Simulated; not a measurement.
# W4Al4B4, r2SCAN: a self-consistent calculation at fixed positions

Program: an electronic-structure code (development build), plane waves with its own PAW datasets. The cell is strained, with displaced atoms. It was generated, and needn't be a real material.

## Input

Lengths are in Å, energies in eV and positions fractional. Keys for the starting density, mixing and convergence are left out.

```yaml
crystal:
  lattice:
    - [3.215519, 0.03309, 0.023862]
    - [1.512778, -6.799072, -3.204221]
    - [-0.046239, 0.019921, -6.476956]
  atoms:
    - { symbol: W, position: [0.914793, 0.176593, 0.291846] }
    - { symbol: W, position: [0.896067, 0.180113, 0.781079] }
    - { symbol: W, position: [0.082954, 0.814518, 0.214564] }
    - { symbol: W, position: [0.122046, 0.817168, 0.725818] }
    - { symbol: Al, position: [0.319211, 0.407507, 0.435708] }
    - { symbol: Al, position: [0.319464, 0.400232, 0.925727] }
    - { symbol: Al, position: [0.704974, 0.612475, 0.057265] }
    - { symbol: Al, position: [0.694582, 0.608668, 0.576425] }
    - { symbol: B, position: [0.473299, 0.072144, 0.088897] }
    - { symbol: B, position: [0.454745, 0.077678, 0.588604] }
    - { symbol: B, position: [0.544466, 0.936673, 0.411867] }
    - { symbol: B, position: [0.539776, 0.938618, 0.903632] }
kpoints:
  mp_grid: { grid: [6, 3, 3], shift: [0.0, 0.5, 0.5] }
magnetization:
  spin_polarized: false
scf:
  occupations: { method: methfessel_paxton, width: 0.0914 }
  lower_state_search: "off"
hamiltonian:
  pseudopotentials: { kind: paw }
  xc: r2scan
basis:
  ecutwfc: 500
```

## Result

- Free energy: -44380.1944 eV per cell, -3698.3495 eV per atom (its zero depends on the PAW datasets)
- Energy extrapolated to zero smearing: -44380.1942 eV per cell
- Valence electrons: 80
- k-points at the start of the run: 28
- Spin: not polarised

Electrons near each atom are the smooth valence density's integral over a sphere (radii in Å: W 1.40, Al 1.40, B 1.15). The spheres may overlap, only waves up to 11 Å⁻¹ are summed, and the values aren't ionic charges.

| Atom | Electrons |
|---|---|
| W 1 | 12.70 |
| W 2 | 12.78 |
| W 3 | 12.67 |
| W 4 | 12.78 |
| Al 5 | 2.54 |
| Al 6 | 2.55 |
| Al 7 | 2.66 |
| Al 8 | 2.61 |
| B 9 | 3.19 |
| B 10 | 3.29 |
| B 11 | 3.22 |
| B 12 | 3.32 |

Long-wave Fourier components of the smooth valence density, as its integral over the cell times exp(-iG·r), in electrons:

| h k l | d, Å | Re | Im |
|---|---|---|---|
| 0 1 0 | 6.824 | 22.6 | 0.35 |
| 0 0 1 | 5.866 | 0.02 | 0.78 |
| 0 1 1 | 5.836 | 0.11 | 1.44 |
| 0 1 -1 | 3.734 | -0.23 | 1.17 |
| 0 2 1 | 3.711 | -0.63 | 0.67 |
| 0 2 0 | 3.412 | -16.8 | -1.26 |
| 0 1 2 | 3.238 | -0.72 | 0.05 |
| 1 0 0 | 3.144 | 18.5 | -0.38 |
| 1 1 0 | 3.115 | 20.3 | 0.19 |
| 0 0 2 | 2.933 | -22.7 | 1.19 |
| 0 2 2 | 2.918 | 22.5 | 0.10 |
| 1 0 -1 | 2.897 | -0.66 | 1.45 |
| 1 1 1 | 2.863 | 1.08 | 2.32 |
| 1 -1 -1 | 2.682 | 0.10 | 1.39 |

This state isn't known to be the ground state.
